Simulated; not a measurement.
# CuCl2P2O8, PBE +U: a self-consistent calculation at fixed positions

Program: an electronic-structure code (development build), plane waves with its own PAW datasets. The cell is a known structure type with other elements put in, at an estimated volume. It was generated, and needn't be a real material.

## Input

Lengths are in Å, energies in eV and positions fractional. Keys for the starting density, mixing and convergence are left out.

```yaml
crystal:
  lattice:
    - [4.815623, 0.0, 0.0]
    - [1.922416, 5.260072, 0.0]
    - [0.431812, 1.789886, 6.489982]
  atoms:
    - { symbol: Cu, position: [0.0, 0.0, 0.0], spin: 1.0 }
    - { symbol: Cl, position: [0.2932, 0.28014, 0.31066] }
    - { symbol: Cl, position: [0.7068, 0.71986, 0.68934] }
    - { symbol: P, position: [0.37203, 0.3199, 0.78682] }
    - { symbol: P, position: [0.62797, 0.6801, 0.21318] }
    - { symbol: O, position: [0.798, 0.3928, 0.3243] }
    - { symbol: O, position: [0.202, 0.6072, 0.6757] }
    - { symbol: O, position: [0.311, 0.6921, 0.1636] }
    - { symbol: O, position: [0.689, 0.3079, 0.8364] }
    - { symbol: O, position: [0.2297, 0.2256, 0.9932] }
    - { symbol: O, position: [0.7703, 0.7744, 0.0068] }
    - { symbol: O, position: [0.3801, 0.1346, 0.6523] }
    - { symbol: O, position: [0.6199, 0.8654, 0.3477] }
kpoints:
  mp_grid: { grid: [4, 4, 3], shift: [0.0, 0.5, 0.5] }
magnetization:
  spin_polarized: true
scf:
  occupations: { method: fermi_dirac }
hamiltonian:
  pseudopotentials: { kind: paw }
  xc: pbe
  hubbard:
    sites: [{ species: Cu, l: d, u_eff: 1.45 }]
    projectors: all-electron-ortho-atomic
basis:
  ecutwfc: 420
```

## Result

- Free energy: -14823.5726 eV per cell, -1140.2748 eV per atom (its zero depends on the PAW datasets)
- Energy extrapolated to zero smearing: -14823.4379 eV per cell
- Valence electrons: 91
- k-points at the start of the run: 24
- Spin: collinear
- Total spin moment of the cell: about -0.5 μB

Electrons near each atom are the smooth valence density's integral over a sphere (radii in Å: Cu 1.40, Cl 1.28, P 1.39, O 0.95). The spheres may overlap, only waves up to 11 Å⁻¹ are summed, and the values aren't ionic charges. The spin moments are the program's own, from other spheres that don't overlap.

| Atom | Electrons | Spin moment, μB |
|---|---|---|
| Cu 1 | 18.89 | 0.36 |
| Cl 2 | 5.88 | -0.21 |
| Cl 3 | 5.88 | -0.21 |
| P 4 | 9.58 | 0.00 |
| P 5 | 9.58 | 0.00 |
| O 6 | 5.76 | -0.05 |
| O 7 | 5.76 | -0.05 |
| O 8 | 5.82 | -0.02 |
| O 9 | 5.82 | -0.02 |
| O 10 | 5.83 | 0.01 |
| O 11 | 5.83 | 0.01 |
| O 12 | 5.74 | -0.05 |
| O 13 | 5.74 | -0.05 |

Eigenvalues of the Hubbard occupation matrices (spin up; spin down):

- Cu 1 3d: 0.89 0.98 0.99 0.99 0.99; 0.55 0.98 0.99 0.99 0.99

Long-wave Fourier components of the smooth valence density, as its integral over the cell times exp(-iG·r), in electrons:

| h k l | d, Å | Re | Im |
|---|---|---|---|
| 0 0 1 | 6.490 | 20.4 | 0.00 |
| 0 1 0 | 5.071 | 8.69 | 0.00 |
| 0 1 1 | 4.639 | 21.5 | 0.00 |
| 1 0 0 | 4.521 | 2.75 | 0.00 |
| 1 1 1 | 3.835 | 8.05 | 0.00 |
| 1 0 -1 | 3.767 | 15.8 | 0.00 |
| 1 0 1 | 3.655 | 19.8 | 0.00 |
| 0 1 -1 | 3.563 | 10.0 | 0.00 |
| 0 0 2 | 3.245 | 2.67 | 0.00 |
| 1 1 -1 | 3.229 | 25.2 | 0.00 |
| 0 1 2 | 3.138 | 34.6 | 0.00 |
| 1 -1 0 | 2.918 | 18.7 | 0.00 |
| 1 -1 -1 | 2.853 | 12.7 | 0.00 |
| 1 1 2 | 2.825 | 11.8 | 0.00 |

This state isn't known to be the ground state.
